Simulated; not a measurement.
# CaHfO3, PBE: a self-consistent calculation at fixed positions

Program: an electronic-structure code (development build), plane waves with its own PAW datasets. The cell is disordered. It was generated, and needn't be a real material.

## Input

Lengths are in Å, energies in eV and positions fractional. Keys for the starting density, mixing and convergence are left out.

```yaml
crystal:
  lattice:
    - [3.613894, 0.2132, 0.370122]
    - [-0.039089, 4.152324, 0.374879]
    - [-0.75682, 0.292485, 4.27969]
  atoms:
    - { symbol: Ca, position: [0.427043, 0.077838, 0.954372] }
    - { symbol: Hf, position: [0.990763, 0.813353, 0.467894] }
    - { symbol: O, position: [0.148055, 0.584956, 0.986316] }
    - { symbol: O, position: [0.823425, 0.303499, 0.613252] }
    - { symbol: O, position: [0.695574, 0.572234, 0.890886] }
kpoints:
  mp_grid: { grid: [5, 5, 4], shift: [0.5, 0.5, 0.0] }
magnetization:
  spin_polarized: false
scf:
  occupations: { method: fermi_dirac }
  lower_state_search: "off"
hamiltonian:
  pseudopotentials: { kind: paw }
  xc: pbe
basis:
  ecutwfc: 420
```

## Result

- Free energy: -19237.1185 eV per cell, -3847.4237 eV per atom (its zero depends on the PAW datasets)
- Energy extrapolated to zero smearing: -19237.0945 eV per cell
- Valence electrons: 54
- k-points at the start of the run: 51
- Spin: not polarised

Electrons near each atom are the smooth valence density's integral over a sphere (radii in Å: Ca 1.40, Hf 1.40, O 0.95). The spheres may overlap, only waves up to 11 Å⁻¹ are summed, and the values aren't ionic charges.

| Atom | Electrons |
|---|---|
| Ca 1 | 8.88 |
| Hf 2 | 23.86 |
| O 3 | 5.59 |
| O 4 | 5.63 |
| O 5 | 5.58 |

Long-wave Fourier components of the smooth valence density, as the integral over the cell of the density times exp(-iG·r), in electrons:

| h k l | d, Å | Re | Im |
|---|---|---|---|
| 0 0 1 | 4.289 | -8.32 | 5.01 |
| 0 1 0 | 4.108 | 3.47 | 15.5 |
| 1 0 0 | 3.622 | 16.5 | 3.34 |
| 0 1 1 | 3.239 | -2.28 | -15.7 |
| 1 0 -1 | 2.881 | -17.4 | -2.53 |
| 1 1 0 | 2.816 | 2.18 | 12.6 |
| 0 1 -1 | 2.753 | -12.3 | -7.17 |
| 1 0 1 | 2.665 | -23.7 | -10.1 |
| 1 -1 0 | 2.627 | -0.94 | -18.8 |
| 1 -1 -1 | 2.420 | -6.98 | 11.5 |
| 1 1 1 | 2.409 | -5.40 | -11.3 |
| 1 1 -1 | 2.302 | -17.5 | -9.35 |
| 0 0 2 | 2.144 | 19.9 | 7.92 |
| 1 -1 1 | 2.095 | -6.81 | 4.89 |

This state isn't known to be the ground state.
